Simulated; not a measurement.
# S16Si8, PBE: a self-consistent calculation at fixed positions

Program: an electronic-structure code (development build), plane waves with its own PAW datasets. The cell is strained, with displaced atoms. It was generated, and needn't be a real material.

## Input

Lengths are in Å, energies in eV and positions fractional. Keys for the starting density, mixing and convergence are left out.

```yaml
crystal:
  lattice:
    - [2.756864, 2.740798, 4.524214]
    - [8.349049, -2.835944, -4.51384]
    - [2.700947, 8.302813, -4.539448]
  atoms:
    - { symbol: S, position: [0.323804, 0.008395, 0.058779] }
    - { symbol: S, position: [0.798561, 0.50918, 0.059968] }
    - { symbol: S, position: [0.104627, 0.272528, 0.554785] }
    - { symbol: S, position: [0.571356, 0.76003, 0.551547] }
    - { symbol: S, position: [0.631857, 0.466793, 0.442962] }
    - { symbol: S, position: [0.157641, 0.96522, 0.459718] }
    - { symbol: S, position: [0.940209, 0.213989, 0.934568] }
    - { symbol: S, position: [0.398917, 0.718271, 0.938939] }
    - { symbol: S, position: [0.448333, 0.414983, 0.831045] }
    - { symbol: S, position: [0.97781, 0.904644, 0.812631] }
    - { symbol: S, position: [0.760675, 0.168458, 0.307237] }
    - { symbol: S, position: [0.221241, 0.667423, 0.308379] }
    - { symbol: S, position: [0.530204, 0.118184, 0.661304] }
    - { symbol: S, position: [0.001982, 0.599887, 0.682078] }
    - { symbol: S, position: [0.284389, 0.362731, 0.17393] }
    - { symbol: S, position: [0.776636, 0.859586, 0.183633] }
    - { symbol: Si, position: [0.014418, 0.986422, 0.011996] }
    - { symbol: Si, position: [0.503969, 0.513166, 0.985876] }
    - { symbol: Si, position: [0.760358, 0.271704, 0.471381] }
    - { symbol: Si, position: [0.259854, 0.7772, 0.493055] }
    - { symbol: Si, position: [0.178358, 0.051118, 0.616366] }
    - { symbol: Si, position: [0.685769, 0.574362, 0.617244] }
    - { symbol: Si, position: [0.951212, 0.314065, 0.122993] }
    - { symbol: Si, position: [0.468986, 0.800006, 0.131118] }
kpoints:
  mp_grid: { grid: [3, 2, 2], shift: [0.5, 0.0, 0.5] }
magnetization:
  spin_polarized: false
scf:
  occupations: { method: fermi_dirac }
  lower_state_search: "off"
hamiltonian:
  pseudopotentials: { kind: paw }
  xc: pbe
basis:
  ecutwfc: 420
```

## Result

- Free energy: -19530.0656 eV per cell, -813.7527 eV per atom (its zero depends on the PAW datasets)
- Energy extrapolated to zero smearing: -19530.0656 eV per cell
- Valence electrons: 128
- k-points at the start of the run: 6
- Spin: not polarised

Electrons near each atom are the smooth valence density's integral over a sphere (radii in Å: S 1.32, Si 1.40). The spheres may overlap, only waves up to 11 Å⁻¹ are summed, and the values aren't ionic charges.

| Atom | Electrons |
|---|---|
| S 1 | 5.51 |
| S 2 | 5.55 |
| S 3 | 5.28 |
| S 4 | 5.63 |
| S 5 | 5.42 |
| S 6 | 5.76 |
| S 7 | 5.26 |
| S 8 | 5.35 |
| S 9 | 5.40 |
| S 10 | 5.31 |
| S 11 | 5.52 |
| S 12 | 5.30 |
| S 13 | 5.29 |
| S 14 | 5.32 |
| S 15 | 5.39 |
| S 16 | 5.55 |
| Si 17 | 3.93 |
| Si 18 | 4.25 |
| Si 19 | 3.76 |
| Si 20 | 3.90 |
| Si 21 | 3.98 |
| Si 22 | 3.80 |
| Si 23 | 3.72 |
| Si 24 | 3.72 |

Long-wave Fourier components of the smooth valence density, as its integral over the cell times exp(-iG·r), in electrons:

| h k l | d, Å | Re | Im |
|---|---|---|---|
| 0 1 0 | 9.630 | -1.04 | 0.98 |
| 0 0 1 | 9.472 | -0.18 | -1.00 |
| 0 1 1 | 7.637 | -1.59 | 0.20 |
| 0 1 -1 | 6.118 | -0.64 | 0.42 |
| 1 0 0 | 5.838 | -0.02 | -1.92 |
| 1 0 1 | 5.444 | 1.95 | 0.00 |
| 1 -1 0 | 5.293 | 3.99 | 0.33 |
| 0 2 0 | 4.815 | -0.52 | 2.37 |
| 1 1 1 | 4.758 | 0.15 | -1.61 |
| 1 1 0 | 4.737 | 13.4 | -12.8 |
| 0 0 2 | 4.736 | 13.2 | -9.27 |
| 0 2 1 | 4.729 | 13.8 | 11.4 |
| 1 -1 1 | 4.721 | 13.1 | 12.2 |
| 0 1 2 | 4.673 | 0.70 | -2.33 |

This state isn't known to be the ground state.
